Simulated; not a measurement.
# Sc6Ge6Au6, PBE: a self-consistent calculation at fixed positions

Program: an electronic-structure code (development build), plane waves with its own PAW datasets. The cell is a slab in vacuum. It was generated, and needn't be a real material.

## Input

Lengths are in Å, energies in eV and positions fractional. Keys for the starting density, mixing and convergence are left out.

```yaml
crystal:
  lattice:
    - [4.409716, 0.0, 0.0]
    - [2.202859, 3.67089, 0.0]
    - [0.0, 0.0, 36.17680142]
  atoms:
    - { symbol: Sc, position: [0.983333, 0.963765, 0.32338504] }
    - { symbol: Sc, position: [0.787722, 0.036842, 0.51543728] }
    - { symbol: Sc, position: [0.752423, 0.023384, 0.71449399] }
    - { symbol: Sc, position: [0.099217, 0.956996, 0.2349572] }
    - { symbol: Sc, position: [0.925183, 0.035166, 0.42048069] }
    - { symbol: Sc, position: [0.861756, 0.95669, 0.623295] }
    - { symbol: Ge, position: [0.203784, 0.408629, 0.38941226] }
    - { symbol: Ge, position: [0.156204, 0.445367, 0.57783642] }
    - { symbol: Ge, position: [0.017031, 0.328698, 0.7650428] }
    - { symbol: Ge, position: [0.602557, 0.704655, 0.29318901] }
    - { symbol: Ge, position: [0.625583, 0.620498, 0.48994213] }
    - { symbol: Ge, position: [0.418936, 0.692713, 0.66892137] }
    - { symbol: Au, position: [0.267971, 0.372282, 0.26846689] }
    - { symbol: Au, position: [0.202202, 0.352648, 0.44354598] }
    - { symbol: Au, position: [0.152384, 0.386743, 0.65549811] }
    - { symbol: Au, position: [0.566029, 0.72328, 0.37373102] }
    - { symbol: Au, position: [0.415424, 0.712246, 0.55558243] }
    - { symbol: Au, position: [0.366313, 0.740981, 0.74805499] }
kpoints:
  mp_grid: { grid: [5, 5, 1], shift: [0.0, 0.5, 0.0] }
magnetization:
  spin_polarized: false
scf:
  occupations: { method: fermi_dirac }
  lower_state_search: "off"
hamiltonian:
  pseudopotentials: { kind: paw }
  xc: pbe
efield:
  axis: 3
  dipole_correction: true
  amplitude: -0.106
basis:
  ecutwfc: 420
```

## Result

- Free energy: -117480.8101 eV per cell, -6526.7117 eV per atom (its zero depends on the PAW datasets)
- Energy extrapolated to zero smearing: -117480.6805 eV per cell
- Valence electrons: 264
- k-points at the start of the run: 13
- Spin: not polarised

Electrons near each atom are the smooth valence density's integral over a sphere (radii in Å: Sc 1.40, Ge 1.40, Au 1.40). The spheres may overlap, only waves up to 11 Å⁻¹ are summed, and the values aren't ionic charges.

| Atom | Electrons |
|---|---|
| Sc 1 | 9.58 |
| Sc 2 | 9.74 |
| Sc 3 | 9.57 |
| Sc 4 | 9.56 |
| Sc 5 | 9.89 |
| Sc 6 | 9.84 |
| Ge 7 | 14.34 |
| Ge 8 | 13.45 |
| Ge 9 | 13.08 |
| Ge 10 | 13.18 |
| Ge 11 | 13.25 |
| Ge 12 | 13.40 |
| Au 13 | 18.10 |
| Au 14 | 18.52 |
| Au 15 | 18.27 |
| Au 16 | 18.07 |
| Au 17 | 18.22 |
| Au 18 | 18.13 |

Long-wave Fourier components of the smooth valence density, as its integral over the cell times exp(-iG·r), in electrons:

| h k l | d, Å | Re | Im |
|---|---|---|---|
| 0 0 1 | 36.177 | -143 | 5.06 |
| 0 0 2 | 18.088 | -34.6 | 5.39 |
| 0 0 3 | 12.059 | 42.0 | -11.2 |
| 0 0 4 | 9.044 | 25.1 | 2.40 |
| 0 0 5 | 7.235 | -4.62 | -0.63 |
| 0 0 6 | 6.029 | -38.5 | 3.83 |
| 0 0 7 | 5.168 | 8.62 | 15.8 |
| 0 0 8 | 4.522 | 22.9 | -39.7 |
| 0 0 9 | 4.020 | 7.84 | 17.6 |
| 1 0 0 | 3.781 | -2.52 | -41.5 |
| 1 1 0 | 3.779 | -7.70 | -14.0 |
| 1 0 1 | 3.761 | 9.96 | 17.8 |
| 1 0 -1 | 3.761 | 2.25 | 12.8 |
| 1 1 1 | 3.759 | 15.2 | 12.1 |

This state isn't known to be the ground state.
